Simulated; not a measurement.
# ReBr6K2, PBE: a self-consistent calculation at fixed positions

Program: an electronic-structure code (development build), plane waves with its own PAW datasets. The cell is disordered. It was generated, and needn't be a real material.

## Input

Lengths are in Å, energies in eV and positions fractional. Keys for the starting density, mixing and convergence are left out.

```yaml
crystal:
  lattice:
    - [5.537394, 0.753236, -0.174602]
    - [0.110364, 7.623782, -0.382432]
    - [-0.392616, -0.921977, 7.43421]
  atoms:
    - { symbol: Re, position: [0.045728, 0.095473, 0.697243] }
    - { symbol: Br, position: [0.912801, 0.253639, 0.184061] }
    - { symbol: Br, position: [0.467472, 0.265232, 0.926448] }
    - { symbol: Br, position: [0.684791, 0.901284, 0.910562] }
    - { symbol: Br, position: [0.659509, 0.854514, 0.517144] }
    - { symbol: Br, position: [0.672408, 0.374537, 0.519805] }
    - { symbol: Br, position: [0.669947, 0.585139, 0.069468] }
    - { symbol: K, position: [0.155564, 0.60637, 0.710241] }
    - { symbol: K, position: [0.140961, 0.817941, 0.24563] }
kpoints:
  mp_grid: { grid: [3, 3, 3], shift: [0.5, 0.5, 0.0] }
magnetization:
  spin_polarized: false
scf:
  occupations: { method: fermi_dirac }
  lower_state_search: "off"
hamiltonian:
  pseudopotentials: { kind: paw }
  xc: pbe
basis:
  ecutwfc: 420
```

## Result

- Free energy: -30639.7455 eV per cell, -3404.4162 eV per atom (its zero depends on the PAW datasets)
- Energy extrapolated to zero smearing: -30639.5048 eV per cell
- Valence electrons: 75
- k-points at the start of the run: 14
- Spin: not polarised

Electrons near each atom are the smooth valence density's integral over a sphere (radii in Å: Re 1.40, Br 1.40, K 1.40). The spheres may overlap, only waves up to 11 Å⁻¹ are summed, and the values aren't ionic charges.

| Atom | Electrons |
|---|---|
| Re 1 | 12.88 |
| Br 2 | 5.93 |
| Br 3 | 5.92 |
| Br 4 | 5.95 |
| Br 5 | 5.98 |
| Br 6 | 5.93 |
| Br 7 | 5.97 |
| K 8 | 7.80 |
| K 9 | 7.80 |

Long-wave Fourier components of the smooth valence density, as the integral over the cell of the density times exp(-iG·r), in electrons:

| h k l | d, Å | Re | Im |
|---|---|---|---|
| 0 1 0 | 7.449 | 6.54 | -0.60 |
| 0 0 1 | 7.367 | 0.34 | 11.5 |
| 0 1 -1 | 5.718 | -8.08 | -6.14 |
| 1 0 0 | 5.512 | 9.36 | 5.96 |
| 0 1 1 | 4.862 | 3.20 | 3.74 |
| 1 1 0 | 4.750 | 11.4 | -3.19 |
| 1 0 -1 | 4.582 | -10.0 | -1.54 |
| 1 1 -1 | 4.337 | 0.37 | 5.89 |
| 1 0 1 | 4.262 | -1.23 | 4.66 |
| 1 -1 0 | 4.168 | 5.34 | 1.05 |
| 0 2 0 | 3.724 | -4.67 | -1.49 |
| 1 1 1 | 3.719 | -8.76 | -0.90 |
| 0 0 2 | 3.684 | -7.46 | -10.3 |
| 1 -1 1 | 3.680 | -5.77 | 5.50 |

This state isn't known to be the ground state.
